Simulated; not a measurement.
# Tl3Sm3Si3, PBE: a self-consistent calculation at fixed positions

Program: an electronic-structure code (development build), plane waves with its own PAW datasets. The cell is a known structure type with other elements put in, then strained and with its atoms displaced. It was generated, and needn't be a real material.

## Input

Lengths are in Å, energies in eV and positions fractional. Keys for the starting density, mixing and convergence are left out.

```yaml
crystal:
  lattice:
    - [3.848277, 6.664479, 0.016596]
    - [-3.864959, 6.67411, 0.029376]
    - [-0.007832, 0.016266, 4.734957]
  atoms:
    - { symbol: Tl, position: [0.323193, 0.388194, 0.45233] }
    - { symbol: Tl, position: [0.656662, 0.660609, 0.448613] }
    - { symbol: Tl, position: [0.003924, 0.029566, 0.082003] }
    - { symbol: Sm, position: [0.554328, 0.397989, 0.034923] }
    - { symbol: Sm, position: [0.455572, 0.955744, 0.014603] }
    - { symbol: Sm, position: [0.959339, 0.554108, 0.03384] }
    - { symbol: Si, position: [0.241688, 0.750551, 0.432905] }
    - { symbol: Si, position: [0.761103, 0.97876, 0.513862] }
    - { symbol: Si, position: [0.941282, 0.292009, 0.476385] }
kpoints:
  mp_grid: { grid: [3, 3, 4], shift: [0.5, 0.0, 0.0] }
magnetization:
  spin_polarized: false
scf:
  occupations: { method: fermi_dirac }
  lower_state_search: "off"
hamiltonian:
  pseudopotentials: { kind: paw }
  xc: pbe
basis:
  ecutwfc: 420
```

## Result

- Free energy: -60957.9379 eV per cell, -6773.1042 eV per atom (its zero depends on the PAW datasets)
- Energy extrapolated to zero smearing: -60956.7107 eV per cell
- Valence electrons: 99
- k-points at the start of the run: 19
- Spin: not polarised

Electrons near each atom are the smooth valence density's integral over a sphere (radii in Å: Tl 1.40, Sm 1.40, Si 1.40). The spheres may overlap, only waves up to 11 Å⁻¹ are summed, and the values aren't ionic charges.

| Atom | Electrons |
|---|---|
| Tl 1 | 11.53 |
| Tl 2 | 11.60 |
| Tl 3 | 11.42 |
| Sm 4 | 13.76 |
| Sm 5 | 13.68 |
| Sm 6 | 13.72 |
| Si 7 | 3.13 |
| Si 8 | 2.88 |
| Si 9 | 3.13 |

Long-wave Fourier components of the smooth valence density, as its integral over the cell times exp(-iG·r), in electrons:

| h k l | d, Å | Re | Im |
|---|---|---|---|
| 0 1 0 | 6.684 | -12.1 | 0.83 |
| 1 0 0 | 6.670 | -9.56 | 4.44 |
| 1 1 0 | 6.669 | -5.28 | -3.60 |
| 0 0 1 | 4.735 | 18.2 | -18.4 |
| 0 1 1 | 3.875 | 8.82 | -0.34 |
| 1 1 1 | 3.873 | 0.61 | -6.18 |
| 1 0 1 | 3.862 | 4.07 | 1.98 |
| 1 0 -1 | 3.860 | 3.75 | 3.64 |
| 1 -1 0 | 3.857 | 9.19 | -6.47 |
| 1 2 0 | 3.856 | 17.8 | -24.0 |
| 0 1 -1 | 3.852 | 8.81 | -5.58 |
| 1 1 -1 | 3.848 | 2.56 | -1.59 |
| 2 1 0 | 3.848 | 10.8 | 0.42 |
| 0 2 0 | 3.342 | 22.0 | 7.26 |

This state isn't known to be the ground state.
